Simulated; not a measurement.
# SO2C2H6, r2SCAN: a self-consistent calculation at fixed positions

Program: an electronic-structure code (development build), plane waves with its own PAW datasets. The system is an isolated atom, molecule or cluster in a periodic box.

## Input

Lengths are in Å, energies in eV and positions fractional. Keys for the starting density, mixing and convergence are left out.

```yaml
crystal:
  lattice:
    - [10.492558, 0.0, 0.0]
    - [0.0, 11.266476, 0.0]
    - [0.0, 0.0, 11.285451]
  atoms:
    - { symbol: S, position: [0.642848358, 0.347187486, 0.604087295] }
    - { symbol: O, position: [0.579499265, 0.332618147, 0.46621979] }
    - { symbol: C, position: [0.52574771, 0.453801861, 0.4353641] }
    - { symbol: O, position: [0.417977304, 0.47736453, 0.492222494] }
    - { symbol: C, position: [0.438508619, 0.58158779, 0.565224833] }
    - { symbol: H, position: [0.542185248, 0.367209298, 0.667941101] }
    - { symbol: H, position: [0.503119289, 0.458284169, 0.332058899] }
    - { symbol: H, position: [0.615207436, 0.516763133, 0.43827684] }
    - { symbol: H, position: [0.357151642, 0.610634746, 0.610198979] }
    - { symbol: H, position: [0.466892679, 0.667381853, 0.502560407] }
    - { symbol: H, position: [0.511556697, 0.560226516, 0.623881296] }
kpoints:
  mp_grid: { grid: [1, 1, 1], shift: [0.0, 0.0, 0.0] }
magnetization:
  spin_polarized: false
scf:
  occupations: { method: fermi_dirac }
  lower_state_search: "off"
hamiltonian:
  pseudopotentials: { kind: paw }
  xc: r2scan
basis:
  ecutwfc: 500
```

## Result

- Free energy: -2638.7358 eV per cell, -239.8851 eV per atom (its zero depends on the PAW datasets)
- Energy extrapolated to zero smearing: -2638.7358 eV per cell
- Valence electrons: 32
- k-points at the start of the run: 1
- Spin: not polarised

Electrons near each atom are the smooth valence density's integral over a sphere (radii in Å: S 1.32, O 0.95, C 1.06, H 0.66). The spheres may overlap, only waves up to 11 Å⁻¹ are summed, and the values aren't ionic charges.

| Atom | Electrons |
|---|---|
| S 1 | 5.84 |
| O 2 | 5.78 |
| C 3 | 4.82 |
| O 4 | 6.05 |
| C 5 | 4.66 |
| H 6 | 0.82 |
| H 7 | 0.79 |
| H 8 | 0.80 |
| H 9 | 0.94 |
| H 10 | 0.74 |
| H 11 | 0.96 |

Long-wave Fourier components of the smooth valence density, as its integral over the cell times exp(-iG·r), in electrons:

| h k l | d, Å | Re | Im |
|---|---|---|---|
| 0 0 1 | 11.286 | -27.4 | 2.82 |
| 0 1 0 | 11.267 | -23.5 | -9.00 |
| 1 0 0 | 10.493 | -26.0 | 3.53 |
| 0 1 1 | 7.973 | 20.5 | 6.14 |
| 0 1 -1 | 7.973 | 20.1 | 8.77 |
| 1 0 1 | 7.684 | 21.5 | -3.73 |
| 1 0 -1 | 7.684 | 23.3 | -1.09 |
| 1 1 0 | 7.678 | 26.4 | 6.09 |
| 1 -1 0 | 7.678 | 12.6 | -6.97 |
| 1 1 1 | 6.348 | -21.8 | -3.02 |
| 1 1 -1 | 6.348 | -23.2 | -8.13 |
| 1 -1 1 | 6.348 | -11.6 | 3.80 |
| 1 -1 -1 | 6.348 | -10.8 | 6.95 |
| 0 0 2 | 5.643 | 17.2 | -2.97 |

This state isn't known to be the ground state.
